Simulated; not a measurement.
# TmCu5, ωPBEh: a self-consistent calculation at fixed positions

Program: an electronic-structure code (development build), plane waves with its own PAW datasets. The cell is a known structure type with other elements put in, at an estimated volume. It was generated, and needn't be a real material.

## Input

Lengths are in Å, energies in eV and positions fractional. Keys for the starting density, mixing and convergence are left out.

```yaml
crystal:
  lattice:
    - [0.0, 3.451819, 3.451819]
    - [3.451819, 0.0, 3.451819]
    - [3.451819, 3.451819, 0.0]
  atoms:
    - { symbol: Tm, position: [0.0, 0.0, 0.0] }
    - { symbol: Cu, position: [0.625, 0.625, 0.625] }
    - { symbol: Cu, position: [0.125, 0.625, 0.625] }
    - { symbol: Cu, position: [0.625, 0.625, 0.125] }
    - { symbol: Cu, position: [0.625, 0.125, 0.625] }
    - { symbol: Cu, position: [0.25, 0.25, 0.25] }
kpoints:
  mp_grid: { grid: [3, 3, 3], shift: [0, 0, 0] }
magnetization:
  spin_polarized: false
scf:
  occupations: { method: fermi_dirac }
hamiltonian:
  pseudopotentials: { kind: paw }
  xc: wpbeh
basis:
  ecutwfc: 420
```

## Result

The hybrid ran on the mesh above. Its free energy and density were then corrected to a 5×5×5 mesh, by adding the change that a PBE run showed between the two meshes.

- Free energy: -46023.2968 eV per cell, -7670.5495 eV per atom (its zero depends on the PAW datasets)
- Valence electrons: 118
- Spin: not polarised

Electrons near each atom are the smooth valence density's integral over a sphere (radii in Å: Tm 1.40, Cu 1.40). The spheres may overlap, only waves up to 11 Å⁻¹ are summed, and the values aren't ionic charges.

| Atom | Electrons |
|---|---|
| Tm 1 | 20.80 |
| Cu 2 | 18.93 |
| Cu 3 | 18.93 |
| Cu 4 | 18.93 |
| Cu 5 | 18.93 |
| Cu 6 | 18.37 |

Long-wave Fourier components of the smooth valence density, as its integral over the cell times exp(-iG·r), in electrons:

| h k l | d, Å | Re | Im |
|---|---|---|---|
| 0 1 0 | 3.986 | -4.94 | 6.71 |
| 1 0 0 | 3.986 | -4.94 | 6.71 |
| 1 1 1 | 3.986 | -4.94 | -6.71 |
| 0 0 1 | 3.986 | -4.94 | 6.71 |
| 0 1 1 | 3.452 | 1.36 | 0.00 |
| 1 0 1 | 3.452 | 1.33 | 0.00 |
| 1 1 0 | 3.452 | 1.36 | 0.00 |
| 1 1 2 | 2.441 | 26.8 | 0.00 |
| 1 2 1 | 2.441 | 26.7 | 0.00 |
| 1 -1 0 | 2.441 | 26.8 | 0.00 |
| 2 1 1 | 2.441 | 26.8 | 0.00 |
| 0 1 -1 | 2.441 | 26.8 | 0.00 |
| 1 0 -1 | 2.441 | 26.7 | 0.00 |
| 0 2 1 | 2.082 | 28.6 | 28.4 |

This state isn't known to be the ground state.
